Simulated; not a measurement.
# LiBr, PBE: a self-consistent calculation at fixed positions

Program: an electronic-structure code (development build), plane waves with its own PAW datasets. The cell is strained, with displaced atoms. It was generated, and needn't be a real material.

## Input

Lengths are in Å, energies in eV and positions fractional. Keys for the starting density, mixing and convergence are left out.

```yaml
crystal:
  lattice:
    - [-0.018279, 2.814586, 2.848493]
    - [2.760782, 9.7e-05, 2.830117]
    - [2.741707, 2.777136, 0.019171]
  atoms:
    - { symbol: Li, position: [0.977853, 0.075564, 0.993978] }
    - { symbol: Br, position: [0.424575, 0.54148, 0.537538] }
kpoints:
  mp_grid: { grid: [6, 6, 6], shift: [0.0, 0.0, 0.0] }
magnetization:
  spin_polarized: false
scf:
  occupations: { method: fermi_dirac }
  lower_state_search: "off"
hamiltonian:
  pseudopotentials: { kind: paw }
  xc: pbe
basis:
  ecutwfc: 420
```

## Result

- Free energy: -2990.9436 eV per cell, -1495.4718 eV per atom (its zero depends on the PAW datasets)
- Energy extrapolated to zero smearing: -2990.9436 eV per cell
- Valence electrons: 10
- k-points at the start of the run: 112
- Spin: not polarised

Electrons near each atom are the smooth valence density's integral over a sphere (radii in Å: Li 1.40, Br 1.40). The spheres may overlap, only waves up to 11 Å⁻¹ are summed, and the values aren't ionic charges.

| Atom | Electrons |
|---|---|
| Li 1 | 2.49 |
| Br 2 | 6.12 |

Long-wave Fourier components of the smooth valence density, as its integral over the cell times exp(-iG·r), in electrons:

| h k l | d, Å | Re | Im |
|---|---|---|---|
| 1 0 0 | 3.256 | -1.10 | -1.29 |
| 0 1 0 | 3.228 | -1.52 | -0.02 |
| 1 1 1 | 3.227 | -1.50 | -0.50 |
| 0 0 1 | 3.198 | -1.29 | 0.85 |
| 1 1 0 | 2.829 | 4.14 | -0.05 |
| 1 0 1 | 2.795 | 4.13 | 0.89 |
| 0 1 1 | 2.760 | 3.69 | -1.88 |
| 2 1 1 | 2.002 | 2.15 | 0.08 |
| 1 -1 0 | 1.977 | 1.73 | 1.32 |
| 1 2 1 | 1.976 | 1.72 | -1.23 |
| 0 1 -1 | 1.976 | 1.98 | -0.75 |
| 1 0 -1 | 1.975 | 2.00 | 0.59 |
| 1 1 2 | 1.951 | 2.04 | -0.54 |
| 2 1 0 | 1.709 | 1.21 | -0.36 |

This state isn't known to be the ground state.
